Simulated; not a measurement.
# Tl, r2SCAN: a self-consistent calculation at fixed positions

Program: an electronic-structure code (development build), plane waves with its own PAW datasets. The system is an isolated atom, molecule or cluster in a periodic box.

## Input

Lengths are in Å, energies in eV and positions fractional. Keys for the starting density, mixing and convergence are left out.

```yaml
crystal:
  lattice:
    - [8.41329, 0.0, 0.0]
    - [0.0, 9.843002, 0.0]
    - [0.0, 0.0, 10.971147]
  atoms:
    - { symbol: Tl, position: [0.709632, 0.378319, 0.087092] }
kpoints:
  mp_grid: { grid: [1, 1, 1], shift: [0.0, 0.0, 0.0] }
magnetization:
  spin_polarized: false
scf:
  occupations: { method: fermi_dirac }
  lower_state_search: "off"
hamiltonian:
  pseudopotentials: { kind: paw }
  xc: r2scan
basis:
  ecutwfc: 500
```

## Result

- Free energy: -11456.2478 eV per cell, -11456.2478 eV per atom (its zero depends on the PAW datasets)
- Energy extrapolated to zero smearing: -11456.1275 eV per cell
- Valence electrons: 13
- k-points at the start of the run: 1
- Spin: not polarised

Electrons near each atom are the smooth valence density's integral over a sphere (radii in Å: Tl 1.40). The spheres may overlap, only waves up to 11 Å⁻¹ are summed, and the values aren't ionic charges.

| Atom | Electrons |
|---|---|
| Tl 1 | 11.14 |

Long-wave Fourier components of the smooth valence density, as its integral over the cell times exp(-iG·r), in electrons:

| h k l | d, Å | Re | Im |
|---|---|---|---|
| 0 0 1 | 10.971 | 10.4 | -6.33 |
| 0 1 0 | 9.843 | -8.73 | -8.38 |
| 1 0 0 | 8.413 | -2.97 | 11.5 |
| 0 1 1 | 7.327 | -11.1 | -2.45 |
| 0 1 -1 | 7.327 | -2.91 | -11.0 |
| 1 0 1 | 6.676 | 3.23 | 10.7 |
| 1 0 -1 | 6.676 | -8.02 | 7.77 |
| 1 1 0 | 6.395 | 9.44 | -5.82 |
| 1 -1 0 | 6.395 | -5.43 | -9.68 |
| 1 1 1 | 5.525 | 4.76 | -9.34 |
| 1 1 -1 | 5.525 | 10.5 | -0.06 |
| 1 -1 1 | 5.525 | -9.14 | -5.15 |
| 1 -1 -1 | 5.525 | 0.38 | -10.5 |
| 0 0 2 | 5.486 | 4.69 | -9.09 |

This state isn't known to be the ground state.
